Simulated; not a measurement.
# F2AgCr, r2SCAN: a self-consistent calculation at fixed positions

Program: an electronic-structure code (development build), plane waves with its own PAW datasets. The cell is a known structure type with other elements put in, then strained and with its atoms displaced. It was generated, and needn't be a real material.

## Input

Lengths are in Å, energies in eV and positions fractional. Keys for the starting density, mixing and convergence are left out.

```yaml
crystal:
  lattice:
    - [1.573833, 2.694052, -0.02814]
    - [-1.509248, 2.656764, -0.041543]
    - [0.00615, -1.866678, 6.530218]
  atoms:
    - { symbol: F, position: [0.147582, 0.175146, 0.409477] }
    - { symbol: F, position: [0.851009, 0.850418, 0.587401] }
    - { symbol: Ag, position: [0.912028, 0.112648, 0.000921] }
    - { symbol: Cr, position: [0.482726, 0.599991, 0.495358] }
kpoints:
  mp_grid: { grid: [7, 7, 3], shift: [0.0, 0.0, 0.5] }
magnetization:
  spin_polarized: false
scf:
  occupations: { method: fermi_dirac }
  lower_state_search: "off"
hamiltonian:
  pseudopotentials: { kind: paw }
  xc: r2scan
basis:
  ecutwfc: 500
```

## Result

- Free energy: -12601.7164 eV per cell, -3150.4291 eV per atom (its zero depends on the PAW datasets)
- Energy extrapolated to zero smearing: -12601.6406 eV per cell
- Valence electrons: 47
- k-points at the start of the run: 74
- Spin: not polarised

Electrons near each atom are the smooth valence density's integral over a sphere (radii in Å: F 0.96, Ag 1.40, Cr 1.40). The spheres may overlap, only waves up to 11 Å⁻¹ are summed, and the values aren't ionic charges.

| Atom | Electrons |
|---|---|
| F 1 | 6.97 |
| F 2 | 7.02 |
| Ag 3 | 17.91 |
| Cr 4 | 15.78 |

Long-wave Fourier components of the smooth valence density, as its integral over the cell times exp(-iG·r), in electrons:

| h k l | d, Å | Re | Im |
|---|---|---|---|
| 0 0 1 | 6.505 | -6.45 | -0.58 |
| 0 0 2 | 3.253 | 28.1 | 0.52 |
| 1 0 0 | 2.672 | 7.17 | 5.13 |
| 1 1 -1 | 2.659 | 12.1 | 2.14 |
| 0 1 0 | 2.612 | 6.90 | -2.72 |
| 1 0 -1 | 2.605 | 17.3 | 6.68 |
| 0 1 -1 | 2.564 | 15.3 | -12.4 |
| 1 1 0 | 2.562 | 14.6 | -5.64 |
| 1 1 -2 | 2.371 | 7.48 | -4.95 |
| 1 0 1 | 2.357 | 7.93 | 6.31 |
| 0 1 1 | 2.304 | 5.72 | -10.4 |
| 1 0 -2 | 2.225 | -3.40 | 4.83 |
| 0 1 -2 | 2.210 | -3.16 | -0.95 |
| 1 1 1 | 2.180 | 1.24 | 2.05 |

This state isn't known to be the ground state.
